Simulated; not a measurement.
# Sc2Pd4, PBE0: a self-consistent calculation at fixed positions

Program: an electronic-structure code (development build), plane waves with its own PAW datasets. The cell is a known structure type with other elements put in, then strained and with its atoms displaced. It was generated, and needn't be a real material.

## Input

Lengths are in Å, energies in eV and positions fractional. Keys for the starting density, mixing and convergence are left out.

```yaml
crystal:
  lattice:
    - [0.02365, 3.749203, 3.783396]
    - [3.763857, 0.012598, 3.794447]
    - [3.774038, 3.770436, 0.002417]
  atoms:
    - { symbol: Sc, position: [0.980322, 0.01146, 0.973185] }
    - { symbol: Sc, position: [0.251171, 0.24446, 0.242699] }
    - { symbol: Pd, position: [0.650667, 0.647392, 0.616068], spin: 1.0 }
    - { symbol: Pd, position: [0.143907, 0.617128, 0.614329], spin: 1.0 }
    - { symbol: Pd, position: [0.649526, 0.607181, 0.13385], spin: 1.0 }
    - { symbol: Pd, position: [0.626558, 0.133034, 0.625479], spin: 1.0 }
kpoints:
  mp_grid: { grid: [3, 3, 3], shift: [0, 0, 0] }
magnetization:
  spin_polarized: true
scf:
  occupations: { method: fermi_dirac }
hamiltonian:
  pseudopotentials: { kind: paw }
  xc: pbe0
basis:
  ecutwfc: 420
```

## Result

The hybrid ran on the mesh above. Its free energy and density were then corrected to a 4×4×4 mesh, by adding the change that a PBE run showed between the two meshes.

- Free energy: -32175.3160 eV per cell, -5362.5527 eV per atom (its zero depends on the PAW datasets)
- Valence electrons: 94
- k-points at the start of the run: 14
- Spin: collinear
- Total spin moment of the cell: about 0.5 μB

Electrons near each atom are the smooth valence density's integral over a sphere (radii in Å: Sc 1.40, Pd 1.40). The spheres may overlap, only waves up to 11 Å⁻¹ are summed, and the values aren't ionic charges. The spin moments are the program's own, from other spheres that don't overlap.

| Atom | Electrons | Spin moment, μB |
|---|---|---|
| Sc 1 | 9.27 | 0.13 |
| Sc 2 | 9.24 | 0.12 |
| Pd 3 | 17.47 | -0.01 |
| Pd 4 | 17.48 | 0.00 |
| Pd 5 | 17.46 | 0.00 |
| Pd 6 | 17.49 | 0.01 |

Long-wave Fourier components of the smooth valence density, as its integral over the cell times exp(-iG·r), in electrons:

| h k l | d, Å | Re | Im |
|---|---|---|---|
| 1 1 1 | 4.364 | -12.8 | -11.9 |
| 0 0 1 | 4.360 | -14.1 | 12.1 |
| 0 1 0 | 4.344 | -12.9 | 11.1 |
| 1 0 0 | 4.327 | -10.4 | 15.5 |
| 1 1 0 | 3.788 | -2.88 | 0.75 |
| 0 1 1 | 3.757 | 0.39 | 0.21 |
| 1 0 1 | 3.753 | 1.63 | 1.61 |
| 1 2 1 | 2.672 | 11.8 | 7.25 |
| 0 1 -1 | 2.669 | 10.8 | -4.91 |
| 1 1 2 | 2.667 | 10.9 | 6.34 |
| 2 1 1 | 2.663 | 11.3 | 4.29 |
| 1 0 -1 | 2.663 | 11.0 | 0.13 |
| 1 -1 0 | 2.643 | 10.6 | -0.78 |
| 2 2 1 | 2.283 | 13.1 | -18.7 |

This state isn't known to be the ground state.
